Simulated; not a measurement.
# Sm2In4Rh2, PBE: a self-consistent calculation at fixed positions

Program: an electronic-structure code (development build), plane waves with its own PAW datasets. The cell is strained, with displaced atoms. It was generated, and needn't be a real material.

## Input

Lengths are in Å, energies in eV and positions fractional. Keys for the starting density, mixing and convergence are left out.

```yaml
crystal:
  lattice:
    - [4.271866, -0.02221, -0.033748]
    - [2.161517, -4.910324, 0.00348]
    - [0.060725, 0.031795, -7.754677]
  atoms:
    - { symbol: Sm, position: [0.078316, 0.854332, 0.741642] }
    - { symbol: Sm, position: [0.992754, 0.09969, 0.260423] }
    - { symbol: In, position: [0.342934, 0.306912, 0.951255] }
    - { symbol: In, position: [0.656647, 0.735979, 0.433955] }
    - { symbol: In, position: [0.686299, 0.711076, 0.076757] }
    - { symbol: In, position: [0.320119, 0.289875, 0.544396] }
    - { symbol: Rh, position: [0.77846, 0.424085, 0.744172] }
    - { symbol: Rh, position: [0.231095, 0.567465, 0.245657] }
kpoints:
  mp_grid: { grid: [5, 4, 3], shift: [0.5, 0.5, 0.0] }
magnetization:
  spin_polarized: false
scf:
  occupations: { method: fermi_dirac }
  lower_state_search: "off"
hamiltonian:
  pseudopotentials: { kind: paw }
  xc: pbe
basis:
  ecutwfc: 420
```

## Result

- Free energy: -51680.6014 eV per cell, -6460.0752 eV per atom (its zero depends on the PAW datasets)
- Energy extrapolated to zero smearing: -51679.8098 eV per cell
- Valence electrons: 118
- k-points at the start of the run: 30
- Spin: not polarised

Electrons near each atom are the smooth valence density's integral over a sphere (radii in Å: Sm 1.40, In 1.40, Rh 1.40). The spheres may overlap, only waves up to 11 Å⁻¹ are summed, and the values aren't ionic charges.

| Atom | Electrons |
|---|---|
| Sm 1 | 13.80 |
| Sm 2 | 13.90 |
| In 3 | 11.68 |
| In 4 | 11.76 |
| In 5 | 11.76 |
| In 6 | 11.73 |
| Rh 7 | 16.40 |
| Rh 8 | 16.61 |

Long-wave Fourier components of the smooth valence density, as its integral over the cell times exp(-iG·r), in electrons:

| h k l | d, Å | Re | Im |
|---|---|---|---|
| 0 0 1 | 7.754 | -2.28 | -3.43 |
| 0 1 0 | 4.899 | -17.8 | 2.48 |
| 0 1 -1 | 4.157 | -12.6 | 2.44 |
| 0 1 1 | 4.126 | 6.44 | -2.01 |
| 1 1 0 | 3.931 | -0.59 | 0.51 |
| 1 0 0 | 3.900 | 6.36 | -4.61 |
| 0 0 2 | 3.877 | -20.3 | -1.72 |
| 1 1 1 | 3.522 | 5.95 | 5.83 |
| 1 0 1 | 3.510 | -8.73 | 1.14 |
| 1 1 -1 | 3.490 | -4.88 | -0.63 |
| 1 0 -1 | 3.460 | 7.13 | -0.02 |
| 0 1 -2 | 3.053 | -0.10 | -6.25 |
| 0 1 2 | 3.028 | 3.86 | -1.96 |
| 1 1 2 | 2.776 | -35.1 | 4.92 |

This state isn't known to be the ground state.
